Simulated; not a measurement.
# Pt, PBE: a self-consistent calculation at fixed positions

Program: an electronic-structure code (development build), plane waves with its own PAW datasets. The cell is a known structure type with other elements put in, then strained and with its atoms displaced. It was generated, and needn't be a real material.

## Input

Lengths are in Å, energies in eV and positions fractional. Keys for the starting density, mixing and convergence are left out.

```yaml
crystal:
  lattice:
    - [-0.00233, 1.947181, 2.024219]
    - [2.059613, 0.046756, 1.975133]
    - [2.100404, 1.938886, 0.005965]
  atoms:
    - { symbol: Pt, position: [0.045975, 0.99208, 0.965498] }
kpoints:
  mp_grid: { grid: [8, 8, 8], shift: [0.0, 0.0, 0.0] }
magnetization:
  spin_polarized: false
scf:
  occupations: { method: tetrahedron }
  lower_state_search: "off"
hamiltonian:
  pseudopotentials: { kind: paw }
  xc: pbe
basis:
  ecutwfc: 420
```

## Result

- Free energy: -12522.9922 eV per cell, -12522.9922 eV per atom (its zero depends on the PAW datasets)
- Valence electrons: 18
- k-points at the start of the run: 260
- Spin: not polarised

Electrons near each atom are the smooth valence density's integral over a sphere (radii in Å: Pt 1.40). The spheres may overlap, only waves up to 11 Å⁻¹ are summed, and the values aren't ionic charges.

| Atom | Electrons |
|---|---|
| Pt 1 | 16.96 |

Long-wave Fourier components of the smooth valence density, as its integral over the cell times exp(-iG·r), in electrons:

| h k l | d, Å | Re | Im |
|---|---|---|---|
| 1 0 0 | 2.328 | 7.72 | -2.29 |
| 1 1 1 | 2.326 | 8.04 | -0.18 |
| 0 0 1 | 2.312 | 7.79 | 1.72 |
| 0 1 0 | 2.252 | 7.68 | 0.38 |
| 0 1 1 | 2.080 | 6.56 | 1.79 |
| 1 1 0 | 1.996 | 6.17 | -1.50 |
| 1 0 1 | 1.919 | 5.91 | -0.43 |
| 1 0 -1 | 1.456 | 2.69 | -1.49 |
| 1 2 1 | 1.425 | 2.89 | 0.08 |
| 1 1 2 | 1.425 | 2.81 | 0.55 |
| 2 1 1 | 1.403 | 2.59 | -0.83 |
| 1 -1 0 | 1.397 | 2.55 | -0.90 |
| 0 1 -1 | 1.364 | 2.45 | -0.41 |
| 0 1 2 | 1.251 | 1.58 | 0.83 |

This state isn't known to be the ground state.
